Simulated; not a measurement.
# BaF6PHSnGaCa, r2SCAN: a self-consistent calculation at fixed positions

Program: an electronic-structure code (development build), plane waves with its own PAW datasets. The cell is a stack of two films. It was generated, and needn't be a real material.

## Input

Lengths are in Å, energies in eV and positions fractional. Keys for the starting density, mixing and convergence are left out.

```yaml
crystal:
  lattice:
    - [4.635155, 0.017621, -0.000337]
    - [-0.36114, -4.907731, 0.003902]
    - [-0.000652, -0.007087, 8.94643]
  atoms:
    - { symbol: Ba, position: [0.569551, 0.799976, 0.374381] }
    - { symbol: F, position: [0.394693, 0.229996, 0.248846] }
    - { symbol: F, position: [0.000723, 0.591575, 0.250425] }
    - { symbol: F, position: [0.431726, 0.66166, 0.033614] }
    - { symbol: F, position: [0.770604, 0.360681, 0.51861] }
    - { symbol: F, position: [0.87417, 0.09602, 0.149437] }
    - { symbol: F, position: [0.125092, 0.992434, 0.515057] }
    - { symbol: P, position: [0.153412, 0.368614, 0.107453] }
    - { symbol: H, position: [0.080962, 0.362407, 0.639218] }
    - { symbol: Sn, position: [0.058217, 0.858931, 0.9197] }
    - { symbol: Ga, position: [0.046477, 0.003287, 0.642129] }
    - { symbol: Ca, position: [0.586057, 0.431839, 0.787361] }
kpoints:
  mp_grid: { grid: [4, 4, 2], shift: [0.5, 0.0, 0.0] }
magnetization:
  spin_polarized: false
scf:
  occupations: { method: fermi_dirac, width: 0.0763 }
  lower_state_search: "off"
hamiltonian:
  pseudopotentials: { kind: paw }
  xc: r2scan
basis:
  ecutwfc: 500
```

## Result

- Free energy: -23239.1400 eV per cell, -1936.5950 eV per atom (its zero depends on the PAW datasets)
- Energy extrapolated to zero smearing: -23239.1239 eV per cell
- Valence electrons: 95
- k-points at the start of the run: 16
- Spin: not polarised

Electrons near each atom are the smooth valence density's integral over a sphere (radii in Å: Ba 1.40, F 0.96, P 1.39, H 0.66, Sn 1.40, Ga 1.40, Ca 1.40). The spheres may overlap, only waves up to 11 Å⁻¹ are summed, and the values aren't ionic charges.

| Atom | Electrons |
|---|---|
| Ba 1 | 7.31 |
| F 2 | 6.74 |
| F 3 | 6.74 |
| F 4 | 6.74 |
| F 5 | 6.70 |
| F 6 | 6.75 |
| F 7 | 8.09 |
| P 8 | 5.11 |
| H 9 | 0.64 |
| Sn 10 | 12.24 |
| Ga 11 | 16.39 |
| Ca 12 | 8.29 |

Long-wave Fourier components of the smooth valence density, as its integral over the cell times exp(-iG·r), in electrons:

| h k l | d, Å | Re | Im |
|---|---|---|---|
| 0 0 1 | 8.946 | -0.28 | -2.40 |
| 0 1 0 | 4.906 | 9.89 | 2.37 |
| 1 0 0 | 4.621 | 16.7 | -3.63 |
| 0 0 2 | 4.473 | 0.86 | -7.31 |
| 0 1 1 | 4.305 | -8.85 | 15.0 |
| 0 1 -1 | 4.299 | -4.97 | 3.41 |
| 1 0 -1 | 4.106 | -3.39 | -12.0 |
| 1 0 1 | 4.106 | -3.05 | 1.35 |
| 1 -1 0 | 3.502 | 15.4 | -13.6 |
| 0 1 2 | 3.308 | -5.49 | 1.87 |
| 0 1 -2 | 3.303 | 19.9 | 16.9 |
| 1 -1 -1 | 3.262 | -12.4 | -4.45 |
| 1 -1 1 | 3.260 | 12.4 | 19.2 |
| 1 1 0 | 3.241 | 26.3 | -5.14 |

This state isn't known to be the ground state.
